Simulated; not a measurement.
# Ni2Au2S4Cs2, a composed functional: a self-consistent calculation at fixed positions

Program: an electronic-structure code (development build), plane waves with its own PAW datasets. The cell is a known structure type with other elements put in, then strained and with its atoms displaced. It was generated, and needn't be a real material.

## Input

Lengths are in Å, energies in eV and positions fractional. Keys for the starting density, mixing and convergence are left out.

```yaml
crystal:
  lattice:
    - [6.288431, 0.010246, -0.020554]
    - [3.133279, -6.73239, 0.008469]
    - [0.018848, 0.016103, -5.783751]
  atoms:
    - { symbol: Ni, position: [0.755733, 0.989707, 0.512255] }
    - { symbol: Ni, position: [0.234601, 0.009072, 0.494185] }
    - { symbol: Au, position: [0.501472, 0.99978, 0.993138] }
    - { symbol: Au, position: [0.002511, 0.997764, 0.995186] }
    - { symbol: S, position: [0.606261, 0.781225, 0.714495] }
    - { symbol: S, position: [0.888282, 0.223159, 0.711224] }
    - { symbol: S, position: [0.38673, 0.215159, 0.303696] }
    - { symbol: S, position: [0.115373, 0.773429, 0.282805] }
    - { symbol: Cs, position: [0.251122, 0.500593, 0.774443] }
    - { symbol: Cs, position: [0.751615, 0.495318, 0.231025] }
kpoints:
  mp_grid: { grid: [3, 3, 3], shift: [0.0, 0.0, 0.5] }
magnetization:
  spin_polarized: false
scf:
  occupations: { method: fermi_dirac }
  lower_state_search: "off"
hamiltonian:
  pseudopotentials: { kind: paw }
  xc:
    exchange: { pbe: { weight: 1.0, kappa: 0.765, mu: 0.1207 } }
    correlation: pbe
basis:
  ecutwfc: 420
```

## Result

- Free energy: -52243.1378 eV per cell, -5224.3138 eV per atom (its zero depends on the PAW datasets)
- Energy extrapolated to zero smearing: -52242.9516 eV per cell
- Valence electrons: 116
- k-points at the start of the run: 14
- Spin: not polarised

Electrons near each atom are the smooth valence density's integral over a sphere (radii in Å: Ni 1.38, Au 1.40, S 1.32, Cs 1.40). The spheres may overlap, only waves up to 11 Å⁻¹ are summed, and the values aren't ionic charges.

| Atom | Electrons |
|---|---|
| Ni 1 | 17.22 |
| Ni 2 | 17.27 |
| Au 3 | 18.04 |
| Au 4 | 18.02 |
| S 5 | 5.44 |
| S 6 | 5.38 |
| S 7 | 5.33 |
| S 8 | 5.36 |
| Cs 9 | 6.70 |
| Cs 10 | 6.70 |

Long-wave Fourier components of the smooth valence density, as its integral over the cell times exp(-iG·r), in electrons:

| h k l | d, Å | Re | Im |
|---|---|---|---|
| 0 1 0 | 6.737 | 57.7 | 0.26 |
| 0 0 1 | 5.784 | -3.06 | 1.95 |
| 1 0 0 | 5.705 | 2.06 | -0.29 |
| 1 1 0 | 5.691 | 0.21 | -0.14 |
| 0 1 -1 | 4.401 | -3.11 | -1.07 |
| 0 1 1 | 4.376 | -3.31 | 2.45 |
| 1 0 1 | 4.079 | -3.55 | -0.51 |
| 1 1 1 | 4.064 | -1.52 | -0.10 |
| 1 1 -1 | 4.049 | 1.94 | 0.41 |
| 1 0 -1 | 4.045 | 0.23 | 0.40 |
| 1 -1 0 | 3.661 | 3.15 | -0.04 |
| 1 2 0 | 3.649 | -2.35 | 0.29 |
| 0 2 0 | 3.369 | 49.5 | 0.53 |
| 2 1 0 | 3.144 | 14.3 | -2.00 |

This state isn't known to be the ground state.
